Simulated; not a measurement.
# Na2Ta2Ge2O10, r2SCAN: a self-consistent calculation at fixed positions

Program: an electronic-structure code (development build), plane waves with its own PAW datasets. The cell is strained, with displaced atoms. It was generated, and needn't be a real material.

## Input

Lengths are in Å, energies in eV and positions fractional. Keys for the starting density, mixing and convergence are left out.

```yaml
crystal:
  lattice:
    - [3.483053, 4.66124, -0.005268]
    - [3.508959, -4.681117, 0.08487]
    - [3.102929, 0.058873, -6.881082]
  atoms:
    - { symbol: Na, position: [0.316134, 0.665355, 0.251352] }
    - { symbol: Na, position: [0.678223, 0.32652, 0.74562] }
    - { symbol: Ta, position: [0.995359, 0.006128, 0.004767] }
    - { symbol: Ta, position: [0.014996, 0.996298, 0.500587] }
    - { symbol: Ge, position: [0.318855, 0.679982, 0.749809] }
    - { symbol: Ge, position: [0.685839, 0.327795, 0.240775] }
    - { symbol: O, position: [0.065627, 0.93574, 0.243772] }
    - { symbol: O, position: [0.936435, 0.063984, 0.748607] }
    - { symbol: O, position: [0.638438, 0.762312, 0.589412] }
    - { symbol: O, position: [0.238424, 0.365459, 0.919687] }
    - { symbol: O, position: [0.369766, 0.253013, 0.409937] }
    - { symbol: O, position: [0.7534, 0.63499, 0.090756] }
    - { symbol: O, position: [0.299511, 0.888934, 0.894764] }
    - { symbol: O, position: [0.101349, 0.696211, 0.61875] }
    - { symbol: O, position: [0.693969, 0.113492, 0.11213] }
    - { symbol: O, position: [0.899226, 0.304281, 0.384883] }
kpoints:
  mp_grid: { grid: [4, 4, 3], shift: [0.0, 0.0, 0.0] }
magnetization:
  spin_polarized: false
scf:
  occupations: { method: cold, width: 0.2126 }
  lower_state_search: "off"
hamiltonian:
  pseudopotentials: { kind: paw }
  xc: r2scan
basis:
  ecutwfc: 500
```

## Result

- Free energy: -37170.1761 eV per cell, -2323.1360 eV per atom (its zero depends on the PAW datasets)
- Energy extrapolated to zero smearing: -37170.1761 eV per cell
- Valence electrons: 132
- k-points at the start of the run: 26
- Spin: not polarised

Electrons near each atom are the smooth valence density's integral over a sphere (radii in Å: Na 1.40, Ta 1.40, Ge 1.40, O 0.95). The spheres may overlap, only waves up to 11 Å⁻¹ are summed, and the values aren't ionic charges.

| Atom | Electrons |
|---|---|
| Na 1 | 8.23 |
| Na 2 | 8.22 |
| Ta 3 | 11.43 |
| Ta 4 | 11.38 |
| Ge 5 | 14.23 |
| Ge 6 | 14.44 |
| O 7 | 5.81 |
| O 8 | 5.79 |
| O 9 | 5.75 |
| O 10 | 5.74 |
| O 11 | 5.76 |
| O 12 | 5.77 |
| O 13 | 5.72 |
| O 14 | 5.76 |
| O 15 | 5.79 |
| O 16 | 5.70 |

Long-wave Fourier components of the smooth valence density, as its integral over the cell times exp(-iG·r), in electrons:

| h k l | d, Å | Re | Im |
|---|---|---|---|
| 0 0 1 | 6.915 | 1.13 | -0.72 |
| 0 1 0 | 5.316 | 9.33 | -0.16 |
| 1 0 0 | 5.251 | 12.0 | -0.52 |
| 1 0 1 | 5.098 | 12.3 | 0.64 |
| 0 1 1 | 5.076 | -13.4 | 0.11 |
| 1 -1 0 | 4.670 | -0.49 | -0.42 |
| 1 -1 1 | 3.906 | -13.0 | 0.10 |
| 1 -1 -1 | 3.836 | 11.6 | 1.34 |
| 0 1 -1 | 3.681 | 16.6 | -1.72 |
| 1 0 -1 | 3.631 | -15.5 | 0.94 |
| 1 1 1 | 3.488 | 0.69 | -0.25 |
| 1 0 2 | 3.481 | 37.1 | -1.20 |
| 0 0 2 | 3.458 | -17.7 | -2.81 |
| 0 1 2 | 3.449 | 36.4 | -1.07 |

This state isn't known to be the ground state.
